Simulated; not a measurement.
# Tl4In4S8, a composed functional: a self-consistent calculation at fixed positions

Program: an electronic-structure code (development build), plane waves with its own PAW datasets. The cell is a known structure type with other elements put in, at an estimated volume, with no exact symmetry. It was generated, and needn't be a real material.

## Input

Lengths are in Å, energies in eV and positions fractional. Keys for the starting density, mixing and convergence are left out.

```yaml
crystal:
  lattice:
    - [-0.0881274, 4.72952235, -0.11896702]
    - [6.32651587, -2.49324574, 0.01530878]
    - [2.02765922, 0.31288198, -13.66121612]
  atoms:
    - { symbol: Tl, position: [0.049127, 0.984114, 0.756435] }
    - { symbol: Tl, position: [0.003054, 0.998181, 0.232294] }
    - { symbol: Tl, position: [0.565541, 0.022497, 0.510562] }
    - { symbol: Tl, position: [0.534418, 0.030435, 0.01139] }
    - { symbol: In, position: [0.225022, 0.510702, 0.404993] }
    - { symbol: In, position: [0.33593, 0.561188, 0.873316] }
    - { symbol: In, position: [0.783346, 0.448221, 0.637422] }
    - { symbol: In, position: [0.729334, 0.50816, 0.13013] }
    - { symbol: S, position: [0.534859, 0.298385, 0.329719] }
    - { symbol: S, position: [0.796555, 0.307321, 0.800218] }
    - { symbol: S, position: [0.532739, 0.710828, 0.702717] }
    - { symbol: S, position: [0.219122, 0.740714, 0.202757] }
    - { symbol: S, position: [0.285077, 0.217011, 0.595196] }
    - { symbol: S, position: [0.965516, 0.195782, 0.081528] }
    - { symbol: S, position: [0.753128, 0.802893, 0.419921] }
    - { symbol: S, position: [0.021998, 0.768036, 0.917494] }
kpoints:
  mp_grid: { grid: [4, 3, 2], shift: [0.0, 0.0, 0.5] }
magnetization:
  spin_polarized: false
scf:
  occupations: { method: fermi_dirac }
  lower_state_search: "off"
hamiltonian:
  pseudopotentials: { kind: paw }
  xc: { exchange: { rpbe: 0.82, rpw86: 0.18 }, correlation: lyp }
basis:
  ecutwfc: 420
```

## Result

- Free energy: -75532.7929 eV per cell, -4720.7996 eV per atom (its zero depends on the PAW datasets)
- Energy extrapolated to zero smearing: -75532.6649 eV per cell
- Valence electrons: 152
- k-points at the start of the run: 12
- Spin: not polarised

Electrons near each atom are the smooth valence density's integral over a sphere (radii in Å: Tl 1.40, In 1.40, S 1.32). The spheres may overlap, only waves up to 11 Å⁻¹ are summed, and the values aren't ionic charges.

| Atom | Electrons |
|---|---|
| Tl 1 | 11.33 |
| Tl 2 | 11.38 |
| Tl 3 | 11.30 |
| Tl 4 | 11.39 |
| In 5 | 11.32 |
| In 6 | 11.44 |
| In 7 | 11.53 |
| In 8 | 11.35 |
| S 9 | 5.20 |
| S 10 | 5.34 |
| S 11 | 5.36 |
| S 12 | 5.36 |
| S 13 | 5.40 |
| S 14 | 5.52 |
| S 15 | 5.31 |
| S 16 | 5.31 |

Long-wave Fourier components of the smooth valence density, as the integral over the cell of the density times exp(-iG·r), in electrons:

| h k l | d, Å | Re | Im |
|---|---|---|---|
| 0 0 1 | 13.633 | -0.04 | 3.19 |
| 0 0 2 | 6.817 | -4.04 | -3.99 |
| 0 1 0 | 6.203 | 0.22 | -0.03 |
| 0 1 1 | 6.009 | 3.07 | 2.41 |
| 0 1 -1 | 5.342 | 2.56 | 8.12 |
| 0 1 2 | 4.990 | -7.97 | -9.60 |
| 0 0 3 | 4.544 | -6.85 | -6.94 |
| 1 -1 0 | 4.483 | -2.34 | -1.94 |
| 1 0 0 | 4.347 | -1.02 | 6.00 |
| 0 1 -2 | 4.270 | 14.0 | 0.41 |
| 1 0 1 | 4.269 | 5.28 | -2.72 |
| 1 -1 -1 | 4.268 | -0.15 | -1.69 |
| 1 -1 1 | 4.249 | -1.64 | -5.80 |
| 1 0 -1 | 4.025 | 4.54 | 2.54 |

This state isn't known to be the ground state.
